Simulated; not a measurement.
# ONSGeCH7, HSE06: a self-consistent calculation at fixed positions

Program: an electronic-structure code (development build), plane waves with its own PAW datasets. The system is an isolated atom, molecule or cluster in a periodic box.

## Input

Lengths are in Å, energies in eV and positions fractional. Keys for the starting density, mixing and convergence are left out.

```yaml
crystal:
  lattice:
    - [10.926594, 0.0, 0.0]
    - [0.0, 12.629193, 0.0]
    - [0.0, 0.0, 11.44854]
  atoms:
    - { symbol: O, position: [0.466142445, 0.380481069, 0.621460283] }
    - { symbol: "N", position: [0.516737127, 0.356875068, 0.51373294] }
    - { symbol: S, position: [0.633204998, 0.451154904, 0.491667245] }
    - { symbol: Ge, position: [0.545176317, 0.602689044, 0.532468824] }
    - { symbol: C, position: [0.420263041, 0.37810651, 0.430184749] }
    - { symbol: H, position: [0.414080855, 0.318793666, 0.638322458] }
    - { symbol: H, position: [0.445058226, 0.626716988, 0.442397629] }
    - { symbol: H, position: [0.488043107, 0.593120046, 0.657825384] }
    - { symbol: H, position: [0.641480246, 0.689813946, 0.535150174] }
    - { symbol: H, position: [0.463675256, 0.376651734, 0.342174616] }
    - { symbol: H, position: [0.358519754, 0.310186054, 0.428715025] }
    - { symbol: H, position: [0.375898616, 0.450211692, 0.439214271] }
kpoints:
  mp_grid: { grid: [1, 1, 1], shift: [0, 0, 0] }
magnetization:
  spin_polarized: false
scf:
  occupations: { method: fermi_dirac }
hamiltonian:
  pseudopotentials: { kind: paw }
  xc: hse06
basis:
  ecutwfc: 420
```

## Result

- Free energy: -6509.0981 eV per cell, -542.4248 eV per atom (its zero depends on the PAW datasets)
- Valence electrons: 42
- k-points at the start of the run: 1
- Spin: not polarised

Electrons near each atom are the smooth valence density's integral over a sphere (radii in Å: O 0.95, N 1.02, S 1.32, Ge 1.40, C 1.06, H 0.66). The spheres may overlap, only waves up to 11 Å⁻¹ are summed, and the values aren't ionic charges.

| Atom | Electrons |
|---|---|
| O 1 | 6.00 |
| N 2 | 5.48 |
| S 3 | 5.63 |
| Ge 4 | 13.55 |
| C 5 | 4.80 |
| H 6 | 1.02 |
| H 7 | 0.69 |
| H 8 | 0.67 |
| H 9 | 0.69 |
| H 10 | 0.85 |
| H 11 | 0.88 |
| H 12 | 0.95 |

Long-wave Fourier components of the smooth valence density, as its integral over the cell times exp(-iG·r), in electrons:

| h k l | d, Å | Re | Im |
|---|---|---|---|
| 0 1 0 | 12.629 | -30.8 | -4.69 |
| 0 0 1 | 11.448 | -36.7 | 5.15 |
| 1 0 0 | 10.927 | -36.2 | 3.81 |
| 0 1 1 | 8.482 | 26.5 | -0.77 |
| 0 1 -1 | 8.482 | 27.6 | 6.68 |
| 1 1 0 | 8.263 | 22.0 | -0.02 |
| 1 -1 0 | 8.263 | 30.7 | -7.35 |
| 1 0 1 | 7.904 | 30.4 | -9.57 |
| 1 0 -1 | 7.904 | 32.6 | 0.87 |
| 1 1 1 | 6.700 | -18.5 | 5.16 |
| 1 1 -1 | 6.700 | -20.3 | -1.49 |
| 1 -1 1 | 6.700 | -26.2 | 10.4 |
| 1 -1 -1 | 6.700 | -27.3 | 1.82 |
| 0 2 0 | 6.315 | 6.39 | 4.66 |

This state isn't known to be the ground state.
